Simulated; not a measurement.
# Bi2Ge2, a composed functional: a self-consistent calculation at fixed positions

Program: an electronic-structure code (development build), plane waves with its own PAW datasets. The cell is a known structure type with other elements put in, at an estimated volume. It was generated, and needn't be a real material.

## Input

Lengths are in Å, energies in eV and positions fractional. Keys for the starting density, mixing and convergence are left out.

```yaml
crystal:
  lattice:
    - [4.795633, 0.0, 0.0]
    - [0.0, 4.795633, 0.0]
    - [0.0, 0.0, 4.571422]
  atoms:
    - { symbol: Bi, position: [0.0, 0.5, 0.393] }
    - { symbol: Bi, position: [0.5, 0.0, 0.607] }
    - { symbol: Ge, position: [0.0, 0.0, 0.0] }
    - { symbol: Ge, position: [0.5, 0.5, 0.0] }
kpoints:
  mp_grid: { grid: [4, 4, 4], shift: [0.0, 0.0, 0.0] }
magnetization:
  spin_polarized: false
scf:
  occupations: { method: methfessel_paxton, width: 0.012 }
  lower_state_search: "off"
hamiltonian:
  pseudopotentials: { kind: paw }
  xc: { exchange: { pbe: 0.32, rpbe: 0.68 }, correlation: pbe }
basis:
  ecutwfc: 420
```

## Result

- Free energy: -33410.9058 eV per cell, -8352.7265 eV per atom (its zero depends on the PAW datasets)
- Energy extrapolated to zero smearing: -33410.9057 eV per cell
- Valence electrons: 58
- k-points at the start of the run: 18
- Spin: not polarised

Electrons near each atom are the smooth valence density's integral over a sphere (radii in Å: Bi 1.40, Ge 1.40). The spheres may overlap, only waves up to 11 Å⁻¹ are summed, and the values aren't ionic charges.

| Atom | Electrons |
|---|---|
| Bi 1 | 12.79 |
| Bi 2 | 12.79 |
| Ge 3 | 12.65 |
| Ge 4 | 12.65 |

Long-wave Fourier components of the smooth valence density, as its integral over the cell times exp(-iG·r), in electrons:

| h k l | d, Å | Re | Im |
|---|---|---|---|
| 0 0 1 | 4.571 | 6.03 | 0.00 |
| 1 1 0 | 3.391 | 2.81 | 0.00 |
| 1 -1 0 | 3.391 | 2.81 | 0.00 |
| 0 1 1 | 3.309 | 0.00 | 10.8 |
| 0 1 -1 | 3.309 | 0.00 | -10.8 |
| 1 0 1 | 3.309 | 0.00 | -10.8 |
| 1 0 -1 | 3.309 | 0.00 | 10.8 |
| 1 1 1 | 2.724 | 29.1 | 0.00 |
| 1 1 -1 | 2.724 | 29.1 | 0.00 |
| 1 -1 1 | 2.724 | 29.1 | 0.00 |
| 1 -1 -1 | 2.724 | 29.1 | 0.00 |
| 0 2 0 | 2.398 | 28.6 | 0.00 |
| 2 0 0 | 2.398 | 28.6 | 0.00 |
| 0 0 2 | 2.286 | 18.5 | 0.00 |

This state isn't known to be the ground state.
